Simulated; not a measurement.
# K2Au8Sn4, a composed functional: a self-consistent calculation at fixed positions

Program: an electronic-structure code (development build), plane waves with its own PAW datasets. The cell is strained, with displaced atoms. It was generated, and needn't be a real material.

## Input

Lengths are in Å, energies in eV and positions fractional. Keys for the starting density, mixing and convergence are left out.

```yaml
crystal:
  lattice:
    - [-4.453221, 4.306427, 4.169678]
    - [4.38902, -4.292701, 4.085376]
    - [4.308109, 4.14759, -4.154829]
  atoms:
    - { symbol: K, position: [0.495227, 0.002626, 0.526216] }
    - { symbol: K, position: [0.973434, 0.501203, 0.481793] }
    - { symbol: Au, position: [0.222795, 0.236866, 0.357057] }
    - { symbol: Au, position: [0.730182, 0.044983, 0.984879] }
    - { symbol: Au, position: [0.913304, 0.916469, 0.714854] }
    - { symbol: Au, position: [0.05257, 0.745871, 0.950102] }
    - { symbol: Au, position: [0.743944, 0.435206, 0.98558] }
    - { symbol: Au, position: [0.289733, 0.297382, 0.726212] }
    - { symbol: Au, position: [0.473906, 0.768526, 0.999052] }
    - { symbol: Au, position: [0.535998, 0.567866, 0.291713] }
    - { symbol: Sn, position: [0.631565, 0.613267, 0.735693] }
    - { symbol: Sn, position: [0.396208, 0.121546, 0.022688] }
    - { symbol: Sn, position: [0.915007, 0.880485, 0.330093] }
    - { symbol: Sn, position: [0.066588, 0.340592, 0.98823] }
kpoints:
  mp_grid: { grid: [3, 3, 3], shift: [0.5, 0.5, 0.5] }
magnetization:
  spin_polarized: false
scf:
  occupations: { method: fermi_dirac }
  lower_state_search: "off"
hamiltonian:
  pseudopotentials: { kind: paw }
  xc: { exchange: pbe, correlation: lda }
basis:
  ecutwfc: 420
```

## Result

- Free energy: -133375.7182 eV per cell, -9526.8370 eV per atom (its zero depends on the PAW datasets)
- Energy extrapolated to zero smearing: -133375.6377 eV per cell
- Valence electrons: 226
- k-points at the start of the run: 14
- Spin: not polarised

Electrons near each atom are the smooth valence density's integral over a sphere (radii in Å: K 1.40, Au 1.40, Sn 1.40). The spheres may overlap, only waves up to 11 Å⁻¹ are summed, and the values aren't ionic charges.

| Atom | Electrons |
|---|---|
| K 1 | 7.92 |
| K 2 | 7.92 |
| Au 3 | 18.07 |
| Au 4 | 18.32 |
| Au 5 | 18.19 |
| Au 6 | 18.08 |
| Au 7 | 18.07 |
| Au 8 | 18.12 |
| Au 9 | 18.21 |
| Au 10 | 17.96 |
| Sn 11 | 12.61 |
| Sn 12 | 12.35 |
| Sn 13 | 12.37 |
| Sn 14 | 12.40 |

Long-wave Fourier components of the smooth valence density, as its integral over the cell times exp(-iG·r), in electrons:

| h k l | d, Å | Re | Im |
|---|---|---|---|
| 1 -1 0 | 6.164 | 48.6 | 0.53 |
| 1 0 -1 | 6.033 | 0.09 | 7.39 |
| 0 0 1 | 5.959 | 47.0 | 12.9 |
| 0 1 0 | 5.939 | -0.20 | 2.24 |
| 1 0 0 | 5.914 | -3.13 | 8.60 |
| 0 1 -1 | 5.896 | 5.56 | 1.00 |
| 1 -1 -1 | 4.346 | -39.3 | -0.27 |
| 1 -1 1 | 4.225 | -31.0 | 3.69 |
| 1 1 -1 | 4.127 | 28.9 | -1.41 |
| 2 -1 -1 | 3.562 | -3.67 | -13.5 |
| 1 -2 0 | 3.519 | -7.09 | 15.7 |
| 2 -1 0 | 3.503 | -1.23 | -25.9 |
| 1 0 -2 | 3.478 | -2.21 | -3.66 |
| 1 -2 1 | 3.477 | -9.65 | 11.2 |

This state isn't known to be the ground state.
